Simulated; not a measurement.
# YSi2Rh2, a composed functional: a self-consistent calculation at fixed positions

Program: an electronic-structure code (development build), plane waves with its own PAW datasets. The cell is strained, with displaced atoms. It was generated, and needn't be a real material.

## Input

Lengths are in Å, energies in eV and positions fractional. Keys for the starting density, mixing and convergence are left out.

```yaml
crystal:
  lattice:
    - [-0.004334, 4.020208, -0.037834]
    - [4.124946, -0.004334, -0.069725]
    - [2.1461, 2.05449, -5.041693]
  atoms:
    - { symbol: "Y", position: [0.993901, 0.987068, 0.001493] }
    - { symbol: Si, position: [0.356834, 0.372629, 0.25098] }
    - { symbol: Si, position: [0.619471, 0.635066, 0.750154] }
    - { symbol: Rh, position: [0.76517, 0.256014, 0.503084] }
    - { symbol: Rh, position: [0.252595, 0.75031, 0.495458] }
kpoints:
  mp_grid: { grid: [3, 3, 2], shift: [0, 0, 0] }
magnetization:
  spin_polarized: false
scf:
  occupations: { method: fermi_dirac }
hamiltonian:
  pseudopotentials: { kind: paw }
  xc:
    exchange: pbe
    correlation: pbe
    exx: [{ coeff: 0.328, omega: 0.77 }, { coeff: 0.13 }]
basis:
  ecutwfc: 420
```

## Result

The hybrid ran on the mesh above. Its free energy and density were then corrected to a 5×5×4 mesh, by adding the change that a PBE run showed between the two meshes.

- Free energy: -17941.2786 eV per cell, -3588.2557 eV per atom (its zero depends on the PAW datasets)
- Valence electrons: 53
- k-points at the start of the run: 10
- Spin: not polarised

Electrons near each atom are the smooth valence density's integral over a sphere (radii in Å: Y 1.40, Si 1.40, Rh 1.40). The spheres may overlap, only waves up to 11 Å⁻¹ are summed, and the values aren't ionic charges.

| Atom | Electrons |
|---|---|
| Y 1 | 8.80 |
| Si 2 | 3.92 |
| Si 3 | 3.85 |
| Rh 4 | 16.66 |
| Rh 5 | 16.64 |

Long-wave Fourier components of the smooth valence density, as its integral over the cell times exp(-iG·r), in electrons:

| h k l | d, Å | Re | Im |
|---|---|---|---|
| 0 0 1 | 4.985 | -20.5 | -0.21 |
| 0 1 1 | 3.857 | 5.03 | 0.55 |
| 0 1 0 | 3.765 | 3.66 | 0.61 |
| 1 0 1 | 3.753 | 2.32 | 0.09 |
| 1 0 0 | 3.704 | 5.11 | 0.02 |
| 1 -1 0 | 2.882 | -14.0 | 0.75 |
| 1 1 1 | 2.874 | -13.9 | 2.12 |
| 0 1 2 | 2.632 | 4.09 | 0.26 |
| 1 0 2 | 2.585 | 6.75 | 0.07 |
| 0 1 -1 | 2.545 | 4.91 | 0.37 |
| 1 0 -1 | 2.538 | 4.71 | 0.29 |
| 1 1 2 | 2.531 | 22.3 | -0.80 |
| 1 -1 -1 | 2.506 | 22.0 | -0.89 |
| 0 0 2 | 2.493 | 20.7 | 0.10 |

This state isn't known to be the ground state.
